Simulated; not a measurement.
# Sb2Cd2Br2Te4, PBEsol: a self-consistent calculation at fixed positions

Program: an electronic-structure code (development build), plane waves with its own PAW datasets. The cell is a known structure type with other elements put in, at an estimated volume. It was generated, and needn't be a real material.

## Input

Lengths are in Å, energies in eV and positions fractional. Keys for the starting density, mixing and convergence are left out.

```yaml
crystal:
  lattice:
    - [0.0, 4.210684, 0.0]
    - [6.929259, -2.105342, 0.0]
    - [0.200465, 0.0, -10.346426]
  atoms:
    - { symbol: Sb, position: [0.28673, 0.57346, 0.31185] }
    - { symbol: Sb, position: [0.71327, 0.42654, 0.68815] }
    - { symbol: Cd, position: [0.0, 0.0, 0.0] }
    - { symbol: Cd, position: [0.0, 0.0, 0.5] }
    - { symbol: Br, position: [0.36487, 0.72974, 0.92411] }
    - { symbol: Br, position: [0.63513, 0.27026, 0.07589] }
    - { symbol: Te, position: [0.35424, 0.70848, 0.54971] }
    - { symbol: Te, position: [0.64576, 0.29152, 0.45029] }
    - { symbol: Te, position: [0.91539, 0.83078, 0.25877] }
    - { symbol: Te, position: [0.08461, 0.16922, 0.74123] }
kpoints:
  mp_grid: { grid: [5, 3, 2], shift: [0.5, 0.5, 0.0] }
magnetization:
  spin_polarized: false
scf:
  occupations: { method: methfessel_paxton, width: 0.0535 }
  lower_state_search: "off"
hamiltonian:
  pseudopotentials: { kind: paw }
  xc: pbesol
basis:
  ecutwfc: 420
```

## Result

- Free energy: -62265.7765 eV per cell, -6226.5776 eV per atom (its zero depends on the PAW datasets)
- Energy extrapolated to zero smearing: -62265.7765 eV per cell
- Valence electrons: 148
- k-points at the start of the run: 16
- Spin: not polarised

Electrons near each atom are the smooth valence density's integral over a sphere (radii in Å: Sb 1.40, Cd 1.40, Br 1.40, Te 1.40). The spheres may overlap, only waves up to 11 Å⁻¹ are summed, and the values aren't ionic charges.

| Atom | Electrons |
|---|---|
| Sb 1 | 13.08 |
| Sb 2 | 13.08 |
| Cd 3 | 18.55 |
| Cd 4 | 18.79 |
| Br 5 | 5.99 |
| Br 6 | 5.99 |
| Te 7 | 14.20 |
| Te 8 | 14.20 |
| Te 9 | 14.19 |
| Te 10 | 14.19 |

Long-wave Fourier components of the smooth valence density, as its integral over the cell times exp(-iG·r), in electrons:

| h k l | d, Å | Re | Im |
|---|---|---|---|
| 0 0 1 | 10.346 | -29.6 | 0.00 |
| 0 1 0 | 6.928 | 17.8 | 0.00 |
| 0 1 1 | 5.809 | 34.0 | 0.00 |
| 0 1 -1 | 5.706 | -7.63 | 0.00 |
| 0 0 2 | 5.173 | 18.5 | 0.00 |
| 0 1 2 | 4.184 | 25.8 | 0.00 |
| 0 1 -2 | 4.107 | 31.7 | 0.00 |
| 1 0 0 | 4.029 | 26.7 | 0.00 |
| 1 -1 0 | 4.029 | 26.7 | 0.00 |
| 1 0 1 | 3.761 | 9.62 | 0.00 |
| 1 -1 -1 | 3.761 | 9.61 | 0.00 |
| 1 0 -1 | 3.747 | 8.05 | 0.00 |
| 1 -1 1 | 3.747 | 8.05 | 0.00 |
| 0 2 0 | 3.464 | 4.75 | 0.00 |

This state isn't known to be the ground state.
